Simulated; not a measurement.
# NdRu3B2, r2SCAN0: a self-consistent calculation at fixed positions

Program: an electronic-structure code (development build), plane waves with its own PAW datasets. The cell is a known structure type with other elements put in, at an estimated volume. It was generated, and needn't be a real material.

## Input

Lengths are in Å, energies in eV and positions fractional. Keys for the starting density, mixing and convergence are left out.

```yaml
crystal:
  lattice:
    - [5.65871, 0.0, 0.0]
    - [-2.829355, 4.900592, 0.0]
    - [0.0, 0.0, 3.058762]
  atoms:
    - { symbol: Nd, position: [0.0, 0.0, 0.0] }
    - { symbol: Ru, position: [0.5, 0.0, 0.5] }
    - { symbol: Ru, position: [0.5, 0.5, 0.5] }
    - { symbol: Ru, position: [0.0, 0.5, 0.5] }
    - { symbol: B, position: [0.3333, 0.6667, 0.0] }
    - { symbol: B, position: [0.6666, 0.3333, 0.0] }
kpoints:
  mp_grid: { grid: [2, 2, 4], shift: [0, 0, 0] }
magnetization:
  spin_polarized: false
scf:
  occupations: { method: fermi_dirac }
hamiltonian:
  pseudopotentials: { kind: paw }
  xc: r2scan0
basis:
  ecutwfc: 500
```

## Result

The hybrid ran on the mesh above. Its free energy and density were then corrected to a 4×4×6 mesh, by adding the change that an r2SCAN run showed between the two meshes.

- Free energy: -25322.7217 eV per cell, -4220.4536 eV per atom (its zero depends on the PAW datasets)
- Valence electrons: 68
- Spin: not polarised

Electrons near each atom are the smooth valence density's integral over a sphere (radii in Å: Nd 1.40, Ru 1.40, B 1.15). The spheres may overlap, only waves up to 11 Å⁻¹ are summed, and the values aren't ionic charges.

| Atom | Electrons |
|---|---|
| Nd 1 | 11.49 |
| Ru 2 | 15.39 |
| Ru 3 | 15.41 |
| Ru 4 | 15.39 |
| B 5 | 2.95 |
| B 6 | 2.95 |

Long-wave Fourier components of the smooth valence density, as its integral over the cell times exp(-iG·r), in electrons:

| h k l | d, Å | Re | Im |
|---|---|---|---|
| 0 1 0 | 4.901 | -5.24 | 0.00 |
| 1 0 0 | 4.901 | -5.24 | 0.00 |
| 1 -1 0 | 4.901 | -5.21 | 0.00 |
| 0 0 1 | 3.059 | -20.1 | 0.00 |
| 1 1 0 | 2.829 | -0.98 | 0.00 |
| 1 -2 0 | 2.829 | -0.97 | 0.00 |
| 2 -1 0 | 2.829 | -0.97 | 0.00 |
| 0 1 1 | 2.595 | 12.5 | 0.00 |
| 0 1 -1 | 2.595 | 12.5 | 0.00 |
| 1 0 1 | 2.595 | 12.5 | 0.00 |
| 1 0 -1 | 2.595 | 12.5 | 0.00 |
| 1 -1 1 | 2.595 | 12.5 | 0.00 |
| 1 -1 -1 | 2.595 | 12.5 | 0.00 |
| 0 2 0 | 2.450 | 27.0 | 0.00 |

A later search on this cell and these settings reached a lower state, so the state above isn't the ground state.
